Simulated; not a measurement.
# Nb2P2Cd2I2CH2, PBE: a self-consistent calculation at fixed positions

Program: an electronic-structure code (development build), plane waves with its own PAW datasets. The cell is a stack of two films. It was generated, and needn't be a real material.

## Input

Lengths are in Å, energies in eV and positions fractional. Keys for the starting density, mixing and convergence are left out.

```yaml
crystal:
  lattice:
    - [4.508074, -0.042519, 0.065565]
    - [-1.752046, -6.39835, -0.013156]
    - [0.108958, -0.01538, 7.598359]
  atoms:
    - { symbol: Nb, position: [0.32367, 0.61223, 0.382262] }
    - { symbol: Nb, position: [0.015173, 0.002169, 0.053651] }
    - { symbol: P, position: [0.903672, 0.311335, 0.218993] }
    - { symbol: P, position: [0.434127, 0.308885, 0.219115] }
    - { symbol: Cd, position: [0.900745, 0.774982, 0.347608] }
    - { symbol: Cd, position: [0.430997, 0.842863, 0.094159] }
    - { symbol: I, position: [0.087238, 0.337715, 0.611506] }
    - { symbol: I, position: [0.234936, 0.825022, 0.748677] }
    - { symbol: C, position: [0.03407, 0.622641, 0.555081] }
    - { symbol: H, position: [0.676453, 0.489471, 0.940281] }
    - { symbol: H, position: [0.806077, 0.620737, 0.549714] }
kpoints:
  mp_grid: { grid: [4, 3, 3], shift: [0.0, 0.0, 0.5] }
magnetization:
  spin_polarized: false
scf:
  occupations: { method: fermi_dirac }
  lower_state_search: "off"
hamiltonian:
  pseudopotentials: { kind: paw }
  xc: pbe
basis:
  ecutwfc: 420
```

## Result

- Free energy: -42419.2402 eV per cell, -3856.2946 eV per atom (its zero depends on the PAW datasets)
- Energy extrapolated to zero smearing: -42419.1207 eV per cell
- Valence electrons: 116
- k-points at the start of the run: 19
- Spin: not polarised

Electrons near each atom are the smooth valence density's integral over a sphere (radii in Å: Nb 1.40, P 1.39, Cd 1.40, I 1.40, C 1.06, H 0.66). The spheres may overlap, only waves up to 11 Å⁻¹ are summed, and the values aren't ionic charges.

| Atom | Electrons |
|---|---|
| Nb 1 | 12.26 |
| Nb 2 | 11.49 |
| P 3 | 4.73 |
| P 4 | 4.72 |
| Cd 5 | 19.38 |
| Cd 6 | 19.21 |
| I 7 | 15.33 |
| I 8 | 15.28 |
| C 9 | 4.70 |
| H 10 | 0.49 |
| H 11 | 1.00 |

Long-wave Fourier components of the smooth valence density, as its integral over the cell times exp(-iG·r), in electrons:

| h k l | d, Å | Re | Im |
|---|---|---|---|
| 0 0 1 | 7.596 | -6.52 | -18.5 |
| 0 1 0 | 6.415 | 7.23 | 36.1 |
| 0 1 1 | 4.910 | 42.1 | -0.82 |
| 0 1 -1 | 4.892 | 13.8 | 4.99 |
| 1 0 0 | 4.358 | 18.3 | -24.9 |
| 1 -1 0 | 4.127 | -8.64 | 7.34 |
| 1 0 1 | 3.828 | -4.79 | 6.01 |
| 0 0 2 | 3.798 | -3.52 | -12.3 |
| 1 0 -1 | 3.734 | -33.3 | -6.09 |
| 1 -1 1 | 3.665 | -5.06 | -14.6 |
| 1 -1 -1 | 3.589 | -5.50 | 11.5 |
| 0 1 2 | 3.273 | -15.5 | -14.6 |
| 0 1 -2 | 3.263 | 16.7 | 2.77 |
| 1 1 0 | 3.241 | 4.74 | -6.63 |

This state isn't known to be the ground state.
